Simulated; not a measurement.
# CeGaHSn, PBE: a self-consistent calculation at fixed positions

Program: an electronic-structure code (development build), plane waves with its own PAW datasets. The cell is a known structure type with other elements put in, then strained and with its atoms displaced. It was generated, and needn't be a real material.

## Input

Lengths are in Å, energies in eV and positions fractional. Keys for the starting density, mixing and convergence are left out.

```yaml
crystal:
  lattice:
    - [4.536001, 0.012815, 0.001536]
    - [-2.256902, 3.934522, 0.015569]
    - [0.001785, 0.021922, 5.298634]
  atoms:
    - { symbol: Ce, position: [0.007623, 0.004054, 0.0053] }
    - { symbol: Ga, position: [0.671122, 0.3486, 0.530752] }
    - { symbol: H, position: [0.682034, 0.332401, 0.86902] }
    - { symbol: Sn, position: [0.322919, 0.668281, 0.443586] }
kpoints:
  mp_grid: { grid: [5, 5, 4], shift: [0.5, 0.0, 0.5] }
magnetization:
  spin_polarized: false
scf:
  occupations: { method: fermi_dirac }
  lower_state_search: "off"
hamiltonian:
  pseudopotentials: { kind: paw }
  xc: pbe
basis:
  ecutwfc: 420
```

## Result

- Free energy: -16399.5657 eV per cell, -4099.8914 eV per atom (its zero depends on the PAW datasets)
- Energy extrapolated to zero smearing: -16399.3868 eV per cell
- Valence electrons: 40
- k-points at the start of the run: 50
- Spin: not polarised

Electrons near each atom are the smooth valence density's integral over a sphere (radii in Å: Ce 1.40, Ga 1.40, H 0.66, Sn 1.40). The spheres may overlap, only waves up to 11 Å⁻¹ are summed, and the values aren't ionic charges.

| Atom | Electrons |
|---|---|
| Ce 1 | 9.23 |
| Ga 2 | 12.05 |
| H 3 | 0.63 |
| Sn 4 | 12.36 |

Long-wave Fourier components of the smooth valence density, as its integral over the cell times exp(-iG·r), in electrons:

| h k l | d, Å | Re | Im |
|---|---|---|---|
| 0 0 1 | 5.298 | -12.8 | -1.48 |
| 1 0 0 | 3.941 | -3.14 | 0.53 |
| 0 1 0 | 3.941 | -4.76 | -0.56 |
| 1 -1 0 | 3.922 | -4.13 | -1.82 |
| 0 1 1 | 3.175 | 18.5 | -0.06 |
| 1 0 1 | 3.169 | 7.94 | -0.59 |
| 1 -1 -1 | 3.158 | 8.70 | 0.70 |
| 1 0 -1 | 3.155 | 17.3 | -0.78 |
| 0 1 -1 | 3.150 | 9.42 | -0.05 |
| 1 -1 1 | 3.147 | 17.6 | 1.55 |
| 0 0 2 | 2.649 | 16.9 | 1.87 |
| 1 1 0 | 2.279 | 16.8 | -0.84 |
| 2 -1 0 | 2.268 | 16.7 | 0.87 |
| 1 -2 0 | 2.268 | 16.6 | 1.71 |

This state isn't known to be the ground state.
